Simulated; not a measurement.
# Fe4C4O12, PBE +U: a self-consistent calculation at fixed positions

Program: an electronic-structure code (development build), plane waves with its own PAW datasets. The cell matches entry 1548824 of the Crystallography Open Database, at 1.006 times its volume per atom.

## Input

Lengths are in Å, energies in eV and positions fractional. Keys for the starting density, mixing and convergence are left out.

```yaml
crystal:
  lattice:
    - [2.35182048, 1.3578231, 5.15389383]
    - [-4.70364096, 2.71564621, 10.30778767]
    - [0.0, -2.71564621, 5.15389383]
  atoms:
    - { symbol: Fe, position: [0.0, 0.0, 0.0], spin: 4.0 }
    - { symbol: Fe, position: [0.0, 0.5, 0.0], spin: 4.0 }
    - { symbol: Fe, position: [0.5, 0.25, 0.5], spin: -4.0 }
    - { symbol: Fe, position: [0.5, 0.75, 0.5], spin: -4.0 }
    - { symbol: C, position: [0.25, 0.125, 0.25] }
    - { symbol: C, position: [0.25, 0.625, 0.25] }
    - { symbol: C, position: [0.75, 0.375, 0.75] }
    - { symbol: C, position: [0.75, 0.875, 0.75] }
    - { symbol: O, position: [0.5244, 0.4878, 0.25] }
    - { symbol: O, position: [0.5244, 0.9878, 0.25] }
    - { symbol: O, position: [0.25, 0.2622, 0.9756] }
    - { symbol: O, position: [0.25, 0.7622, 0.9756] }
    - { symbol: O, position: [0.9756, 0.125, 0.5244] }
    - { symbol: O, position: [0.9756, 0.625, 0.5244] }
    - { symbol: O, position: [0.4756, 0.0122, 0.75] }
    - { symbol: O, position: [0.4756, 0.5122, 0.75] }
    - { symbol: O, position: [0.75, 0.2378, 0.0244] }
    - { symbol: O, position: [0.75, 0.7378, 0.0244] }
    - { symbol: O, position: [0.0244, 0.375, 0.4756] }
    - { symbol: O, position: [0.0244, 0.875, 0.4756] }
kpoints:
  mp_grid: { grid: [5, 3, 5], shift: [0.0, 0.5, 0.0] }
magnetization:
  spin_polarized: true
scf:
  occupations: { method: fermi_dirac }
hamiltonian:
  pseudopotentials: { kind: paw }
  xc: pbe
  hubbard:
    projectors: all-electron-ortho-atomic
    sites: [{ species: Fe, l: d, u_eff: 5.75 }]
basis:
  ecutwfc: 420
```

## Result

- Free energy: -25725.4295 eV per cell, -1286.2715 eV per atom (its zero depends on the PAW datasets)
- Energy extrapolated to zero smearing: -25725.4295 eV per cell
- Valence electrons: 152
- k-points at the start of the run: 38
- Spin: collinear
- Total spin moment of the cell: about 0.0 μB

Electrons near each atom are the smooth valence density's integral over a sphere (radii in Å: Fe 1.40, C 1.06, O 0.95). The spheres may overlap, only waves up to 11 Å⁻¹ are summed, and the values aren't ionic charges. The spin moments are the program's own, from other spheres that don't overlap.

| Atom | Electrons | Spin moment, μB |
|---|---|---|
| Fe 1 | 15.21 | 3.51 |
| Fe 2 | 15.21 | 3.51 |
| Fe 3 | 15.21 | -3.51 |
| Fe 4 | 15.21 | -3.51 |
| C 5 | 5.91 | 0.00 |
| C 6 | 5.91 | 0.00 |
| C 7 | 5.91 | 0.00 |
| C 8 | 5.91 | 0.00 |
| O 9 | 5.98 | 0.00 |
| O 10 | 5.98 | 0.00 |
| O 11 | 5.98 | 0.00 |
| O 12 | 5.98 | 0.00 |
| O 13 | 5.98 | 0.00 |
| O 14 | 5.98 | 0.00 |
| O 15 | 5.98 | 0.00 |
| O 16 | 5.98 | 0.00 |
| O 17 | 5.98 | 0.00 |
| O 18 | 5.98 | 0.00 |
| O 19 | 5.98 | 0.00 |
| O 20 | 5.98 | 0.00 |

Long-wave Fourier components of the smooth valence density, as its integral over the cell times exp(-iG·r), in electrons:

| h k l | d, Å | Re | Im |
|---|---|---|---|
| 1 0 0 | 3.939 | -0.05 | 0.00 |
| 0 0 1 | 3.939 | 0.05 | 0.00 |
| 0 2 1 | 3.604 | 26.1 | 0.00 |
| 1 0 1 | 3.604 | 25.9 | 0.00 |
| 1 2 0 | 3.604 | 26.1 | 0.00 |
| 1 4 1 | 2.804 | 62.7 | 0.00 |
| 2 2 1 | 2.804 | 62.7 | 0.00 |
| 1 2 2 | 2.804 | 62.7 | 0.00 |
| 2 4 2 | 2.577 | -13.4 | 0.00 |
| 1 4 2 | 2.463 | 0.35 | 0.00 |
| 2 4 1 | 2.463 | -0.35 | 0.00 |
| 1 -2 0 | 2.352 | 25.7 | 0.00 |
| 0 2 -1 | 2.352 | 25.7 | 0.00 |
| 1 0 -1 | 2.352 | 25.8 | 0.00 |

This state isn't known to be the ground state.
